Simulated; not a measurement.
# Ru3Zr3Si3, a composed functional: a self-consistent calculation at fixed positions

Program: an electronic-structure code (development build), plane waves with its own PAW datasets. The cell is a slab in vacuum. It was generated, and needn't be a real material.

## Input

Lengths are in Å, energies in eV and positions fractional. Keys for the starting density, mixing and convergence are left out.

```yaml
crystal:
  lattice:
    - [11.76695, 0.0, 0.0]
    - [0.067142, -3.803996, 0.0]
    - [0.0, 0.0, 19.93283628]
  atoms:
    - { symbol: Ru, position: [0.534254, 0.982653, 0.51449523] }
    - { symbol: Ru, position: [0.9099, 0.998257, 0.46860699] }
    - { symbol: Ru, position: [0.161054, 0.984051, 0.46892358] }
    - { symbol: Zr, position: [0.037915, 0.500379, 0.57356796] }
    - { symbol: Zr, position: [0.746995, 0.495557, 0.52787817] }
    - { symbol: Zr, position: [0.332566, 0.501047, 0.52495712] }
    - { symbol: Si, position: [0.043587, 0.494126, 0.42837709] }
    - { symbol: Si, position: [0.380781, 0.991516, 0.42643204] }
    - { symbol: Si, position: [0.711323, 0.995885, 0.42749452] }
kpoints:
  mp_grid: { grid: [2, 5, 1], shift: [0.0, 0.5, 0.0] }
magnetization:
  spin_polarized: false
scf:
  occupations: { method: fermi_dirac }
  lower_state_search: "off"
hamiltonian:
  pseudopotentials: { kind: paw }
  xc: { exchange: rpw86, correlation: pbe }
efield:
  axis: 3
  dipole_correction: true
basis:
  ecutwfc: 420
```

## Result

- Free energy: -32370.0057 eV per cell, -3596.6673 eV per atom (its zero depends on the PAW datasets)
- Energy extrapolated to zero smearing: -32369.7622 eV per cell
- Valence electrons: 96
- k-points at the start of the run: 6
- Spin: not polarised

Electrons near each atom are the smooth valence density's integral over a sphere (radii in Å: Ru 1.40, Zr 1.40, Si 1.40). The spheres may overlap, only waves up to 11 Å⁻¹ are summed, and the values aren't ionic charges.

| Atom | Electrons |
|---|---|
| Ru 1 | 14.81 |
| Ru 2 | 14.99 |
| Ru 3 | 14.99 |
| Zr 4 | 9.76 |
| Zr 5 | 9.84 |
| Zr 6 | 9.84 |
| Si 7 | 3.28 |
| Si 8 | 3.08 |
| Si 9 | 3.11 |

Long-wave Fourier components of the smooth valence density, as its integral over the cell times exp(-iG·r), in electrons:

| h k l | d, Å | Re | Im |
|---|---|---|---|
| 0 0 1 | 19.933 | -90.9 | -0.81 |
| 1 0 0 | 11.765 | 11.2 | -2.60 |
| 1 0 1 | 10.132 | -10.1 | 0.71 |
| 1 0 -1 | 10.132 | -9.20 | 3.85 |
| 0 0 2 | 9.966 | 77.3 | 1.40 |
| 1 0 2 | 7.605 | 6.72 | 2.46 |
| 1 0 -2 | 7.605 | 4.58 | -5.31 |
| 0 0 3 | 6.644 | -59.3 | -1.65 |
| 2 0 0 | 5.883 | 6.61 | -2.13 |
| 1 0 3 | 5.785 | -2.26 | -6.88 |
| 1 0 -3 | 5.785 | 1.49 | 7.52 |
| 2 0 1 | 5.642 | -4.54 | 4.28 |
| 2 0 -1 | 5.642 | -7.17 | -0.72 |
| 2 0 2 | 5.066 | 1.72 | -4.98 |

This state isn't known to be the ground state.
